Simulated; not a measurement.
# NiSnHo, PBE: a self-consistent calculation at fixed positions

Program: an electronic-structure code (development build), plane waves with its own PAW datasets. The cell is a known structure type with other elements put in, at an estimated volume. It was generated, and needn't be a real material.

## Input

Lengths are in Å, energies in eV and positions fractional. Keys for the starting density, mixing and convergence are left out.

```yaml
crystal:
  lattice:
    - [0.0, 3.145772, 3.145772]
    - [3.145772, 0.0, 3.145772]
    - [3.145772, 3.145772, 0.0]
  atoms:
    - { symbol: Ni, position: [0.25, 0.25, 0.25] }
    - { symbol: Sn, position: [0.0, 0.0, 0.0] }
    - { symbol: Ho, position: [0.5, 0.5, 0.5] }
kpoints:
  mp_grid: { grid: [5, 5, 5], shift: [0.0, 0.0, 0.0] }
magnetization:
  spin_polarized: false
scf:
  occupations: { method: fermi_dirac }
  lower_state_search: "off"
hamiltonian:
  pseudopotentials: { kind: paw }
  xc: pbe
basis:
  ecutwfc: 420
```

## Result

- Free energy: -23182.3363 eV per cell, -7727.4454 eV per atom (its zero depends on the PAW datasets)
- Energy extrapolated to zero smearing: -23181.9873 eV per cell
- Valence electrons: 53
- k-points at the start of the run: 10
- Spin: not polarised

Electrons near each atom are the smooth valence density's integral over a sphere (radii in Å: Ni 1.38, Sn 1.40, Ho 1.40). The spheres may overlap, only waves up to 11 Å⁻¹ are summed, and the values aren't ionic charges.

| Atom | Electrons |
|---|---|
| Ni 1 | 17.78 |
| Sn 2 | 12.43 |
| Ho 3 | 19.10 |

Long-wave Fourier components of the smooth valence density, as the integral over the cell of the density times exp(-iG·r), in electrons:

| h k l | d, Å | Re | Im |
|---|---|---|---|
| 0 1 0 | 3.632 | -5.77 | -14.8 |
| 1 0 0 | 3.632 | -5.77 | -14.8 |
| 1 1 1 | 3.632 | -5.77 | 14.8 |
| 0 0 1 | 3.632 | -5.77 | -14.8 |
| 0 1 1 | 3.146 | 8.53 | 0.00 |
| 1 0 1 | 3.146 | 8.53 | 0.00 |
| 1 1 0 | 3.146 | 8.53 | 0.00 |
| 1 -1 0 | 2.224 | 27.9 | 0.00 |
| 0 1 -1 | 2.224 | 27.9 | 0.00 |
| 1 0 -1 | 2.224 | 27.9 | 0.00 |
| 1 1 2 | 2.224 | 27.9 | 0.00 |
| 1 2 1 | 2.224 | 27.9 | 0.00 |
| 2 1 1 | 2.224 | 27.9 | 0.00 |
| 1 -1 1 | 1.897 | -3.98 | -9.93 |

This state isn't known to be the ground state. Spin polarisation was switched off, and a magnetic state may lie much lower.
